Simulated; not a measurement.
# K2Au2S2, PBE: a self-consistent calculation at fixed positions

Program: an electronic-structure code (development build), plane waves with its own PAW datasets. The cell matches entry 1510204 of the Crystallography Open Database, at 0.994 times its volume per atom.

## Input

Lengths are in Å, energies in eV and positions fractional. Keys for the starting density, mixing and convergence are left out.

```yaml
crystal:
  lattice:
    - [3.145133, 3.91645, 0.0]
    - [3.145133, -3.91645, 0.0]
    - [0.0, 0.0, -6.505796]
  atoms:
    - { symbol: K, position: [0.373, 0.627, 0.75] }
    - { symbol: K, position: [0.627, 0.373, 0.25] }
    - { symbol: Au, position: [0.0, 0.0, 0.0] }
    - { symbol: Au, position: [0.0, 0.0, 0.5] }
    - { symbol: S, position: [0.792, 0.208, 0.75] }
    - { symbol: S, position: [0.208, 0.792, 0.25] }
kpoints:
  mp_grid: { grid: [4, 4, 3], shift: [0.0, 0.0, 0.0] }
magnetization:
  spin_polarized: false
scf:
  occupations: { method: fermi_dirac }
  lower_state_search: "off"
hamiltonian:
  pseudopotentials: { kind: paw }
  xc: pbe
total_charge: -2
basis:
  ecutwfc: 420
```

## Result

- Free energy: -31164.2894 eV per cell, -5194.0482 eV per atom (its zero depends on the PAW datasets)
- Energy extrapolated to zero smearing: -31164.2303 eV per cell
- Valence electrons: 70
- k-points at the start of the run: 14
- Spin: not polarised

Electrons near each atom are the smooth valence density's integral over a sphere (radii in Å: K 1.40, Au 1.40, S 1.32). The spheres may overlap, only waves up to 11 Å⁻¹ are summed, and the values aren't ionic charges.

| Atom | Electrons |
|---|---|
| K 1 | 7.94 |
| K 2 | 7.94 |
| Au 3 | 18.12 |
| Au 4 | 18.12 |
| S 5 | 5.60 |
| S 6 | 5.60 |

Long-wave Fourier components of the smooth valence density, as its integral over the cell times exp(-iG·r), in electrons:

| h k l | d, Å | Re | Im |
|---|---|---|---|
| 0 1 0 | 4.905 | 24.1 | 0.00 |
| 1 0 0 | 4.905 | 24.1 | 0.00 |
| 1 -1 0 | 3.916 | 21.5 | 0.00 |
| 1 0 1 | 3.916 | 1.56 | 0.00 |
| 1 0 -1 | 3.916 | -1.56 | 0.00 |
| 0 1 1 | 3.916 | -1.56 | 0.00 |
| 0 1 -1 | 3.916 | 1.56 | 0.00 |
| 1 -1 1 | 3.355 | -13.9 | 0.00 |
| 1 -1 -1 | 3.355 | 13.9 | 0.00 |
| 0 0 2 | 3.253 | 8.15 | 0.00 |
| 1 1 0 | 3.145 | 40.2 | 0.00 |
| 0 1 2 | 2.711 | 26.5 | 0.00 |
| 0 1 -2 | 2.711 | 26.5 | 0.00 |
| 1 0 2 | 2.711 | 26.5 | 0.00 |

This state isn't known to be the ground state.
